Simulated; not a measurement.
# Gd2Cs2Cd2Se6, a composed functional: a self-consistent calculation at fixed positions

Program: an electronic-structure code (development build), plane waves with its own PAW datasets. The cell matches entry 4313792 of the Crystallography Open Database, at 1.026 times its volume per atom.

## Input

Lengths are in Å, energies in eV and positions fractional. Keys for the starting density, mixing and convergence are left out.

```yaml
crystal:
  lattice:
    - [2.15730096, 7.98308254, 0.0]
    - [2.15730096, -7.98308254, 0.0]
    - [0.0, 0.0, -11.24918699]
  atoms:
    - { symbol: Gd, position: [0.0, 0.0, 0.0] }
    - { symbol: Gd, position: [0.0, 0.0, 0.5] }
    - { symbol: Cs, position: [0.74231, 0.25769, 0.75] }
    - { symbol: Cs, position: [0.25769, 0.74231, 0.25] }
    - { symbol: Cd, position: [0.45829, 0.54171, 0.75] }
    - { symbol: Cd, position: [0.54171, 0.45829, 0.25] }
    - { symbol: Se, position: [0.37863, 0.62137, 0.95287] }
    - { symbol: Se, position: [0.62137, 0.37863, 0.45287] }
    - { symbol: Se, position: [0.62137, 0.37863, 0.04713] }
    - { symbol: Se, position: [0.37863, 0.62137, 0.54713] }
    - { symbol: Se, position: [0.0596, 0.9404, 0.75] }
    - { symbol: Se, position: [0.9404, 0.0596, 0.25] }
kpoints:
  mp_grid: { grid: [4, 4, 2], shift: [0.5, 0.5, 0.5] }
magnetization:
  spin_polarized: false
scf:
  occupations: { method: gaussian, width: 0.2162 }
hamiltonian:
  pseudopotentials: { kind: paw }
  xc: { exchange: r2scan, correlation: pbesol }
basis:
  ecutwfc: 500
```

## Result

- Free energy: -79568.5918 eV per cell, -6630.7160 eV per atom (its zero depends on the PAW datasets)
- Energy extrapolated to zero smearing: -79568.4836 eV per cell
- Valence electrons: 190
- k-points at the start of the run: 16 (the crystal's symmetry wasn't imposed)
- Spin: not polarised

Electrons near each atom are the smooth valence density's integral over a sphere (radii in Å: Gd 1.40, Cs 1.40, Cd 1.40, Se 1.40). The spheres may overlap, only waves up to 11 Å⁻¹ are summed, and the values aren't ionic charges.

| Atom | Electrons |
|---|---|
| Gd 1 | 15.66 |
| Gd 2 | 15.66 |
| Cs 3 | 6.70 |
| Cs 4 | 6.70 |
| Cd 5 | 18.77 |
| Cd 6 | 18.77 |
| Se 7 | 15.10 |
| Se 8 | 15.09 |
| Se 9 | 15.10 |
| Se 10 | 15.09 |
| Se 11 | 15.15 |
| Se 12 | 15.15 |

Long-wave Fourier components of the smooth valence density, as its integral over the cell times exp(-iG·r), in electrons:

| h k l | d, Å | Re | Im |
|---|---|---|---|
| 1 -1 0 | 7.983 | 74.8 | 0.00 |
| 1 -1 1 | 6.510 | -13.9 | 0.00 |
| 1 -1 -1 | 6.510 | 13.9 | 0.00 |
| 0 0 2 | 5.625 | 1.13 | 0.00 |
| 1 -1 2 | 4.598 | -8.28 | 0.00 |
| 1 -1 -2 | 4.598 | -8.26 | 0.00 |
| 1 0 0 | 4.165 | -18.7 | 0.00 |
| 0 1 0 | 4.165 | -18.7 | 0.00 |
| 2 -2 0 | 3.991 | 1.12 | 0.00 |
| 1 0 1 | 3.906 | 18.5 | 0.00 |
| 1 0 -1 | 3.906 | -18.5 | 0.00 |
| 0 1 1 | 3.906 | -18.5 | 0.00 |
| 0 1 -1 | 3.906 | 18.5 | 0.00 |
| 2 -2 1 | 3.762 | -4.53 | 0.00 |

This state isn't known to be the ground state.
